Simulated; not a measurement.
# Sn4Hf4, PBE: a self-consistent calculation at fixed positions

Program: an electronic-structure code (development build), plane waves with its own PAW datasets. The cell is strained, with displaced atoms. It was generated, and needn't be a real material.

## Input

Lengths are in Å, energies in eV and positions fractional. Keys for the starting density, mixing and convergence are left out.

```yaml
crystal:
  lattice:
    - [5.683957, 0.008201, -0.095737]
    - [0.008201, 5.698512, -0.046105]
    - [-0.095737, -0.046105, 5.579937]
  atoms:
    - { symbol: Sn, position: [0.8712, 0.814359, 0.827754] }
    - { symbol: Sn, position: [0.675501, 0.179213, 0.353157] }
    - { symbol: Sn, position: [0.336802, 0.648333, 0.199172] }
    - { symbol: Sn, position: [0.176654, 0.333914, 0.64116] }
    - { symbol: Hf, position: [0.090694, 0.119101, 0.177638] }
    - { symbol: Hf, position: [0.297962, 0.859039, 0.652848] }
    - { symbol: Hf, position: [0.686741, 0.333856, 0.821277] }
    - { symbol: Hf, position: [0.846848, 0.649968, 0.292137] }
kpoints:
  mp_grid: { grid: [3, 3, 3], shift: [0.5, 0.0, 0.0] }
magnetization:
  spin_polarized: false
scf:
  occupations: { method: gaussian, width: 0.1709 }
  lower_state_search: "off"
hamiltonian:
  pseudopotentials: { kind: paw }
  xc: pbe
basis:
  ecutwfc: 420
```

## Result

- Free energy: -86981.8671 eV per cell, -10872.7334 eV per atom (its zero depends on the PAW datasets)
- Energy extrapolated to zero smearing: -86981.8174 eV per cell
- Valence electrons: 160
- k-points at the start of the run: 14
- Spin: not polarised

Electrons near each atom are the smooth valence density's integral over a sphere (radii in Å: Sn 1.40, Hf 1.40). The spheres may overlap, only waves up to 11 Å⁻¹ are summed, and the values aren't ionic charges.

| Atom | Electrons |
|---|---|
| Sn 1 | 12.57 |
| Sn 2 | 12.53 |
| Sn 3 | 12.42 |
| Sn 4 | 12.46 |
| Hf 5 | 24.08 |
| Hf 6 | 23.99 |
| Hf 7 | 23.92 |
| Hf 8 | 24.02 |

Long-wave Fourier components of the smooth valence density, as its integral over the cell times exp(-iG·r), in electrons:

| h k l | d, Å | Re | Im |
|---|---|---|---|
| 0 1 0 | 5.698 | 3.07 | 0.38 |
| 1 0 0 | 5.681 | 18.7 | 4.10 |
| 0 0 1 | 5.577 | -4.43 | -4.31 |
| 1 0 -1 | 4.049 | 1.27 | 31.7 |
| 1 1 0 | 4.028 | 18.4 | -20.9 |
| 0 1 -1 | 4.018 | -7.00 | -10.4 |
| 1 -1 0 | 4.018 | -3.23 | -25.5 |
| 0 1 1 | 3.954 | 3.76 | -7.88 |
| 1 0 1 | 3.914 | 10.8 | -9.37 |
| 1 1 -1 | 3.322 | 15.3 | -16.3 |
| 1 -1 -1 | 3.280 | 6.67 | 24.9 |
| 1 -1 1 | 3.241 | 25.8 | -24.3 |
| 1 1 1 | 3.212 | 9.08 | 15.1 |
| 0 2 0 | 2.849 | -31.8 | -2.80 |

This state isn't known to be the ground state.
